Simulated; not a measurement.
# Ba2O6NH3Mo, r2SCAN: a self-consistent calculation at fixed positions

Program: an electronic-structure code (development build), plane waves with its own PAW datasets. The cell is a crystal's, with a point defect. It was generated, and needn't be a real material.

## Input

Lengths are in Å, energies in eV and positions fractional. Keys for the starting density, mixing and convergence are left out.

```yaml
crystal:
  lattice:
    - [3.676838, 6.058768, -0.109782]
    - [-3.588705, 6.007884, -0.034539]
    - [-0.041427, -0.045876, 3.887357]
  atoms:
    - { symbol: Ba, position: [0.339776, 0.343941, 0.014525] }
    - { symbol: Ba, position: [0.65083, 0.667139, 0.009075] }
    - { symbol: O, position: [0.176908, 0.990446, 0.001294] }
    - { symbol: O, position: [0.989188, 0.837299, 0.009397] }
    - { symbol: O, position: [0.830193, 0.171688, 0.987985] }
    - { symbol: "N", position: [0.98654, 0.006255, 0.99423] }
    - { symbol: O, position: [0.458514, 0.545723, 0.486759] }
    - { symbol: O, position: [0.555421, 0.003057, 0.495269] }
    - { symbol: O, position: [0.994136, 0.452822, 0.512309] }
    - { symbol: H, position: [0.309775, 0.681174, 0.477679] }
    - { symbol: H, position: [0.713718, 0.983154, 0.499824] }
    - { symbol: H, position: [0.012932, 0.295679, 0.50065] }
    - { symbol: Mo, position: [0.233521, 0.010175, 0.511412] }
kpoints:
  mp_grid: { grid: [3, 3, 5], shift: [0.0, 0.0, 0.5] }
magnetization:
  spin_polarized: false
scf:
  occupations: { method: fermi_dirac }
  lower_state_search: "off"
hamiltonian:
  pseudopotentials: { kind: paw }
  xc: r2scan
basis:
  ecutwfc: 500
```

## Result

- Free energy: -20735.4338 eV per cell, -1595.0334 eV per atom (its zero depends on the PAW datasets)
- Energy extrapolated to zero smearing: -20735.3228 eV per cell
- Valence electrons: 78
- k-points at the start of the run: 23
- Spin: not polarised

Electrons near each atom are the smooth valence density's integral over a sphere (radii in Å: Ba 1.40, O 0.95, N 1.02, H 0.66, Mo 1.40). The spheres may overlap, only waves up to 11 Å⁻¹ are summed, and the values aren't ionic charges.

| Atom | Electrons |
|---|---|
| Ba 1 | 7.36 |
| Ba 2 | 7.37 |
| O 3 | 6.13 |
| O 4 | 6.21 |
| O 5 | 6.23 |
| N 6 | 7.33 |
| O 7 | 5.78 |
| O 8 | 5.77 |
| O 9 | 5.72 |
| H 10 | 0.94 |
| H 11 | 0.82 |
| H 12 | 0.96 |
| Mo 13 | 12.99 |

Long-wave Fourier components of the smooth valence density, as its integral over the cell times exp(-iG·r), in electrons:

| h k l | d, Å | Re | Im |
|---|---|---|---|
| 1 0 0 | 6.261 | 3.21 | -10.9 |
| 0 1 0 | 6.185 | 14.5 | -0.59 |
| 1 1 0 | 6.032 | 4.92 | -11.5 |
| 0 0 1 | 3.886 | 1.44 | -0.13 |
| 1 -1 0 | 3.632 | 10.0 | -5.18 |
| 2 1 0 | 3.539 | -1.94 | -3.65 |
| 1 2 0 | 3.497 | 7.77 | -5.59 |
| 1 0 -1 | 3.347 | 10.9 | 7.24 |
| 1 1 -1 | 3.302 | 11.6 | 8.92 |
| 0 1 1 | 3.299 | 4.83 | 1.83 |
| 0 1 -1 | 3.282 | 3.28 | -0.09 |
| 1 0 1 | 3.258 | 10.9 | 9.64 |
| 1 1 1 | 3.232 | 13.8 | 8.51 |
| 2 0 0 | 3.131 | 3.58 | -0.74 |

This state isn't known to be the ground state.
